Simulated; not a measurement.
# Al2Y2Ge2, PBE: a self-consistent calculation at fixed positions

Program: an electronic-structure code (development build), plane waves with its own PAW datasets. The cell is a crystal's, with a point defect. It was generated, and needn't be a real material.

## Input

Lengths are in Å, energies in eV and positions fractional. Keys for the starting density, mixing and convergence are left out.

```yaml
crystal:
  lattice:
    - [4.053235, -0.00113, -0.025774]
    - [2.028074, -5.252605, -0.020402]
    - [0.036831, -0.008332, -5.812287]
  atoms:
    - { symbol: Al, position: [0.303281, 0.381247, 0.758416] }
    - { symbol: "Y", position: [0.699311, 0.612114, 0.257312] }
    - { symbol: Ge, position: [0.603791, 0.795719, 0.760438] }
    - { symbol: Ge, position: [0.410789, 0.204322, 0.252088] }
    - { symbol: "Y", position: [0.011612, 0.983903, 0.996009] }
    - { symbol: Al, position: [0.996921, 0.997058, 0.501729] }
kpoints:
  mp_grid: { grid: [5, 4, 3], shift: [0.5, 0.5, 0.0] }
magnetization:
  spin_polarized: false
scf:
  occupations: { method: fermi_dirac }
  lower_state_search: "off"
hamiltonian:
  pseudopotentials: { kind: paw }
  xc: pbe
basis:
  ecutwfc: 420
```

## Result

- Free energy: -17363.7142 eV per cell, -2893.9524 eV per atom (its zero depends on the PAW datasets)
- Energy extrapolated to zero smearing: -17363.6525 eV per cell
- Valence electrons: 56
- k-points at the start of the run: 30
- Spin: not polarised

Electrons near each atom are the smooth valence density's integral over a sphere (radii in Å: Al 1.40, Y 1.40, Ge 1.40). The spheres may overlap, only waves up to 11 Å⁻¹ are summed, and the values aren't ionic charges.

| Atom | Electrons |
|---|---|
| Al 1 | 1.76 |
| Y 2 | 8.92 |
| Ge 3 | 13.15 |
| Ge 4 | 13.13 |
| Y 5 | 9.27 |
| Al 6 | 2.11 |

Long-wave Fourier components of the smooth valence density, as its integral over the cell times exp(-iG·r), in electrons:

| h k l | d, Å | Re | Im |
|---|---|---|---|
| 0 0 1 | 5.812 | 7.15 | -6.59 |
| 0 1 0 | 5.252 | 9.43 | 5.07 |
| 0 1 1 | 3.902 | -9.97 | 5.79 |
| 0 1 -1 | 3.891 | 22.1 | -3.32 |
| 1 1 0 | 3.782 | -12.1 | -4.15 |
| 1 0 0 | 3.781 | -12.6 | 5.64 |
| 1 1 1 | 3.189 | 11.5 | 1.34 |
| 1 0 1 | 3.185 | -0.95 | 2.01 |
| 1 0 -1 | 3.154 | 10.1 | -2.42 |
| 1 1 -1 | 3.151 | -2.30 | -1.51 |
| 0 0 2 | 2.906 | -19.0 | 2.33 |
| 1 2 0 | 2.650 | 15.6 | 2.25 |
| 1 -1 0 | 2.649 | 14.3 | -3.24 |
| 0 2 0 | 2.626 | -9.66 | -3.13 |

This state isn't known to be the ground state.
